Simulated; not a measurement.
# PtO2H2, PBE: a self-consistent calculation at fixed positions

Program: an electronic-structure code (development build), plane waves with its own PAW datasets. The cell is a known structure type with other elements put in, then strained and with its atoms displaced. It was generated, and needn't be a real material.

## Input

Lengths are in Å, energies in eV and positions fractional. Keys for the starting density, mixing and convergence are left out.

```yaml
crystal:
  lattice:
    - [3.19551, 0.067058, -0.085339]
    - [-1.539681, 2.856566, 0.104419]
    - [-0.12571, 0.105034, 4.78564]
  atoms:
    - { symbol: Pt, position: [0.997195, 0.001232, 0.997937] }
    - { symbol: O, position: [0.332564, 0.661184, 0.215695] }
    - { symbol: O, position: [0.66331, 0.335551, 0.785035] }
    - { symbol: H, position: [0.331133, 0.666399, 0.451009] }
    - { symbol: H, position: [0.669999, 0.330876, 0.547236] }
kpoints:
  mp_grid: { grid: [6, 6, 4], shift: [0.0, 0.5, 0.5] }
magnetization:
  spin_polarized: false
scf:
  occupations: { method: fermi_dirac }
  lower_state_search: "off"
hamiltonian:
  pseudopotentials: { kind: paw }
  xc: pbe
basis:
  ecutwfc: 420
```

## Result

- Free energy: -13685.0172 eV per cell, -2737.0034 eV per atom (its zero depends on the PAW datasets)
- Energy extrapolated to zero smearing: -13684.9869 eV per cell
- Valence electrons: 32
- k-points at the start of the run: 72
- Spin: not polarised

Electrons near each atom are the smooth valence density's integral over a sphere (radii in Å: Pt 1.40, O 0.95, H 0.66). The spheres may overlap, only waves up to 11 Å⁻¹ are summed, and the values aren't ionic charges.

| Atom | Electrons |
|---|---|
| Pt 1 | 17.11 |
| O 2 | 5.70 |
| O 3 | 5.70 |
| H 4 | 0.74 |
| H 5 | 0.72 |

Long-wave Fourier components of the smooth valence density, as its integral over the cell times exp(-iG·r), in electrons:

| h k l | d, Å | Re | Im |
|---|---|---|---|
| 0 0 1 | 4.777 | 15.3 | 0.17 |
| 0 1 0 | 2.886 | 5.52 | -0.13 |
| 1 0 0 | 2.844 | 5.56 | 0.13 |
| 1 -1 0 | 2.743 | 5.63 | 0.25 |
| 0 1 1 | 2.521 | 15.1 | 0.10 |
| 1 0 -1 | 2.472 | 15.0 | 0.12 |
| 1 -1 -1 | 2.452 | 1.69 | 0.07 |
| 0 1 -1 | 2.422 | 1.78 | -0.27 |
| 1 0 1 | 2.416 | 1.71 | 0.19 |
| 0 0 2 | 2.389 | 2.34 | 0.26 |
| 1 -1 1 | 2.312 | 14.1 | 0.32 |
| 0 1 2 | 1.882 | 9.65 | 0.12 |
| 1 -1 -2 | 1.865 | 5.99 | 0.00 |
| 1 0 -2 | 1.853 | 9.38 | 0.04 |

This state isn't known to be the ground state.
